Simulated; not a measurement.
# HgSnCu2S4, r2SCAN: a self-consistent calculation at fixed positions

Program: an electronic-structure code (development build), plane waves with its own PAW datasets. The cell is strained, with displaced atoms. It was generated, and needn't be a real material.

## Input

Lengths are in Å, energies in eV and positions fractional. Keys for the starting density, mixing and convergence are left out.

```yaml
crystal:
  lattice:
    - [0.014174, 5.630237, -0.037431]
    - [5.62287, 0.014174, 0.002477]
    - [2.816111, 2.858631, -5.472745]
  atoms:
    - { symbol: Hg, position: [0.012153, 0.985555, 0.99625] }
    - { symbol: Sn, position: [0.495747, 0.496265, 0.006073] }
    - { symbol: Cu, position: [0.257935, 0.739759, 0.505912] }
    - { symbol: Cu, position: [0.729884, 0.249966, 0.529371] }
    - { symbol: S, position: [0.583713, 0.587147, 0.297201] }
    - { symbol: S, position: [0.396616, 0.88187, 0.732437] }
    - { symbol: S, position: [0.133944, 0.132081, 0.268941] }
    - { symbol: S, position: [0.869828, 0.390593, 0.730628] }
kpoints:
  mp_grid: { grid: [4, 4, 4], shift: [0.0, 0.5, 0.0] }
magnetization:
  spin_polarized: true
scf:
  occupations: { method: fermi_dirac }
hamiltonian:
  pseudopotentials: { kind: paw }
  xc: r2scan
basis:
  ecutwfc: 500
```

## Result

- Free energy: -36755.0119 eV per cell, -4594.3765 eV per atom (its zero depends on the PAW datasets)
- Energy extrapolated to zero smearing: -36755.0098 eV per cell
- Valence electrons: 96
- k-points at the start of the run: 32
- Spin: collinear, with every site's spin moment under 0.01 μB

Electrons near each atom are the smooth valence density's integral over a sphere (radii in Å: Hg 1.40, Sn 1.40, Cu 1.40, S 1.32). The spheres may overlap, only waves up to 11 Å⁻¹ are summed, and the values aren't ionic charges.

| Atom | Electrons |
|---|---|
| Hg 1 | 18.59 |
| Sn 2 | 12.35 |
| Cu 3 | 18.62 |
| Cu 4 | 18.70 |
| S 5 | 5.43 |
| S 6 | 5.48 |
| S 7 | 5.42 |
| S 8 | 5.44 |

Long-wave Fourier components of the smooth valence density, as its integral over the cell times exp(-iG·r), in electrons:

| h k l | d, Å | Re | Im |
|---|---|---|---|
| 0 0 1 | 5.455 | -8.97 | 3.93 |
| 1 0 1 | 5.030 | 5.10 | -0.90 |
| 0 1 0 | 5.000 | 3.44 | 0.40 |
| 0 1 1 | 4.996 | 8.64 | 1.97 |
| 1 0 0 | 4.976 | 1.13 | -2.20 |
| 1 1 1 | 3.989 | -7.37 | 2.04 |
| 1 -1 0 | 3.968 | -7.45 | -2.76 |
| 1 1 2 | 3.233 | 52.1 | 7.68 |
| 1 -1 1 | 3.224 | 51.1 | -16.9 |
| 1 1 0 | 3.206 | 51.9 | -8.53 |
| 1 -1 -1 | 3.194 | 49.9 | 12.7 |
| 1 0 2 | 3.073 | 6.60 | -0.65 |
| 0 1 -1 | 3.055 | 4.56 | -0.30 |
| 0 1 2 | 3.052 | -0.85 | 3.04 |

This state isn't known to be the ground state.
